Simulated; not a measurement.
# Ta4Se8Ga, PBE: a self-consistent calculation at fixed positions

Program: an electronic-structure code (development build), plane waves with its own PAW datasets. The cell is strained, with displaced atoms. It was generated, and needn't be a real material.

## Input

Lengths are in Å, energies in eV and positions fractional. Keys for the starting density, mixing and convergence are left out.

```yaml
crystal:
  lattice:
    - [-0.181116, 5.115994, 4.79254]
    - [4.986912, -0.035915, 4.647339]
    - [5.067222, 5.051103, -0.116225]
  atoms:
    - { symbol: Ta, position: [0.601453, 0.594949, 0.610351] }
    - { symbol: Ta, position: [0.197877, 0.61048, 0.5974] }
    - { symbol: Ta, position: [0.608109, 0.601501, 0.187263] }
    - { symbol: Ta, position: [0.610993, 0.184518, 0.605256] }
    - { symbol: Se, position: [0.865124, 0.865813, 0.864829] }
    - { symbol: Se, position: [0.402311, 0.862652, 0.868258] }
    - { symbol: Se, position: [0.86101, 0.863146, 0.411116] }
    - { symbol: Se, position: [0.874682, 0.403144, 0.863083] }
    - { symbol: Se, position: [0.361272, 0.368201, 0.353689] }
    - { symbol: Se, position: [0.908995, 0.357689, 0.365573] }
    - { symbol: Se, position: [0.352527, 0.369042, 0.912472] }
    - { symbol: Se, position: [0.359086, 0.911311, 0.36488] }
    - { symbol: Ga, position: [0.997867, 0.000407, 0.998423] }
kpoints:
  mp_grid: { grid: [3, 3, 3], shift: [0.5, 0.5, 0.5] }
magnetization:
  spin_polarized: false
scf:
  occupations: { method: fermi_dirac }
  lower_state_search: "off"
hamiltonian:
  pseudopotentials: { kind: paw }
  xc: pbe
basis:
  ecutwfc: 420
```

## Result

- Free energy: -87271.0847 eV per cell, -6713.1604 eV per atom (its zero depends on the PAW datasets)
- Energy extrapolated to zero smearing: -87270.9985 eV per cell
- Valence electrons: 193
- k-points at the start of the run: 14
- Spin: not polarised

Electrons near each atom are the smooth valence density's integral over a sphere (radii in Å: Ta 1.40, Se 1.40, Ga 1.40). The spheres may overlap, only waves up to 11 Å⁻¹ are summed, and the values aren't ionic charges.

| Atom | Electrons |
|---|---|
| Ta 1 | 11.65 |
| Ta 2 | 11.67 |
| Ta 3 | 11.59 |
| Ta 4 | 11.62 |
| Se 5 | 15.39 |
| Se 6 | 15.30 |
| Se 7 | 15.32 |
| Se 8 | 15.33 |
| Se 9 | 15.41 |
| Se 10 | 15.46 |
| Se 11 | 15.46 |
| Se 12 | 15.52 |
| Ga 13 | 12.41 |

Long-wave Fourier components of the smooth valence density, as its integral over the cell times exp(-iG·r), in electrons:

| h k l | d, Å | Re | Im |
|---|---|---|---|
| 1 0 0 | 5.914 | -7.95 | 7.79 |
| 0 0 1 | 5.817 | -8.84 | 8.87 |
| 0 1 0 | 5.683 | -9.48 | 8.74 |
| 1 1 1 | 5.634 | -10.5 | -7.66 |
| 0 1 1 | 5.111 | 5.07 | 0.27 |
| 1 0 1 | 5.101 | 6.25 | -0.31 |
| 1 1 0 | 4.773 | 8.20 | -0.24 |
| 1 -1 0 | 3.646 | 13.6 | 2.89 |
| 1 0 -1 | 3.584 | 14.3 | -2.32 |
| 1 1 2 | 3.576 | 14.2 | -1.05 |
| 2 1 1 | 3.494 | 14.1 | -0.76 |
| 0 1 -1 | 3.476 | 13.4 | -0.79 |
| 1 2 1 | 3.400 | 13.8 | 0.14 |
| 1 -1 -1 | 3.128 | 17.4 | 11.0 |

This state isn't known to be the ground state.
